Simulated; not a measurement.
# Sm2V2O8, PBE: a self-consistent calculation at fixed positions

Program: an electronic-structure code (development build), plane waves with its own PAW datasets. The cell is disordered. It was generated, and needn't be a real material.

## Input

Lengths are in Å, energies in eV and positions fractional. Keys for the starting density, mixing and convergence are left out.

```yaml
crystal:
  lattice:
    - [4.811793, 0.161512, -0.372644]
    - [-0.126763, 5.176298, -0.572999]
    - [-0.083355, 0.563793, 6.826152]
  atoms:
    - { symbol: Sm, position: [0.75982, 0.556481, 0.988412] }
    - { symbol: Sm, position: [0.626137, 0.701932, 0.497497] }
    - { symbol: V, position: [0.438744, 0.037505, 0.133922] }
    - { symbol: V, position: [0.111902, 0.348772, 0.367987] }
    - { symbol: O, position: [0.14818, 0.073565, 0.841616] }
    - { symbol: O, position: [0.949547, 0.346566, 0.676221] }
    - { symbol: O, position: [0.700246, 0.199838, 0.479633] }
    - { symbol: O, position: [0.482258, 0.938813, 0.80919] }
    - { symbol: O, position: [0.077274, 0.757879, 0.740097] }
    - { symbol: O, position: [0.028235, 0.030772, 0.589269] }
    - { symbol: O, position: [0.261859, 0.411007, 0.004139] }
    - { symbol: O, position: [0.802327, 0.052014, 0.929064] }
kpoints:
  mp_grid: { grid: [4, 4, 3], shift: [0.5, 0.5, 0.0] }
magnetization:
  spin_polarized: false
scf:
  occupations: { method: methfessel_paxton, width: 0.0643 }
  lower_state_search: "off"
hamiltonian:
  pseudopotentials: { kind: paw }
  xc: pbe
basis:
  ecutwfc: 420
```

## Result

- Free energy: -26821.9414 eV per cell, -2235.1618 eV per atom (its zero depends on the PAW datasets)
- Energy extrapolated to zero smearing: -26821.9406 eV per cell
- Valence electrons: 106
- k-points at the start of the run: 24
- Spin: not polarised

Electrons near each atom are the smooth valence density's integral over a sphere (radii in Å: Sm 1.40, V 1.40, O 0.95). The spheres may overlap, only waves up to 11 Å⁻¹ are summed, and the values aren't ionic charges.

| Atom | Electrons |
|---|---|
| Sm 1 | 13.61 |
| Sm 2 | 13.63 |
| V 3 | 11.74 |
| V 4 | 11.71 |
| O 5 | 5.35 |
| O 6 | 5.43 |
| O 7 | 5.42 |
| O 8 | 5.44 |
| O 9 | 5.40 |
| O 10 | 5.42 |
| O 11 | 5.44 |
| O 12 | 5.42 |

Long-wave Fourier components of the smooth valence density, as the integral over the cell of the density times exp(-iG·r), in electrons:

| h k l | d, Å | Re | Im |
|---|---|---|---|
| 0 0 1 | 6.822 | 2.49 | 8.68 |
| 0 1 0 | 5.207 | 3.14 | -5.34 |
| 1 0 0 | 4.810 | 2.98 | 8.04 |
| 0 1 -1 | 4.192 | 11.4 | -7.11 |
| 1 0 -1 | 4.101 | -2.50 | -14.4 |
| 0 1 1 | 4.088 | -5.64 | 6.35 |
| 1 0 1 | 3.781 | -11.0 | 8.36 |
| 1 1 0 | 3.560 | -20.3 | -19.6 |
| 1 -1 0 | 3.507 | 1.48 | 5.30 |
| 0 0 2 | 3.411 | 18.9 | 5.29 |
| 1 1 -1 | 3.267 | -10.1 | -8.57 |
| 1 -1 -1 | 3.178 | -8.28 | -17.3 |
| 1 -1 1 | 3.063 | -1.19 | -13.6 |
| 1 1 1 | 3.056 | -3.49 | 17.7 |

This state isn't known to be the ground state. Spin polarisation was switched off, and a magnetic state may lie much lower.
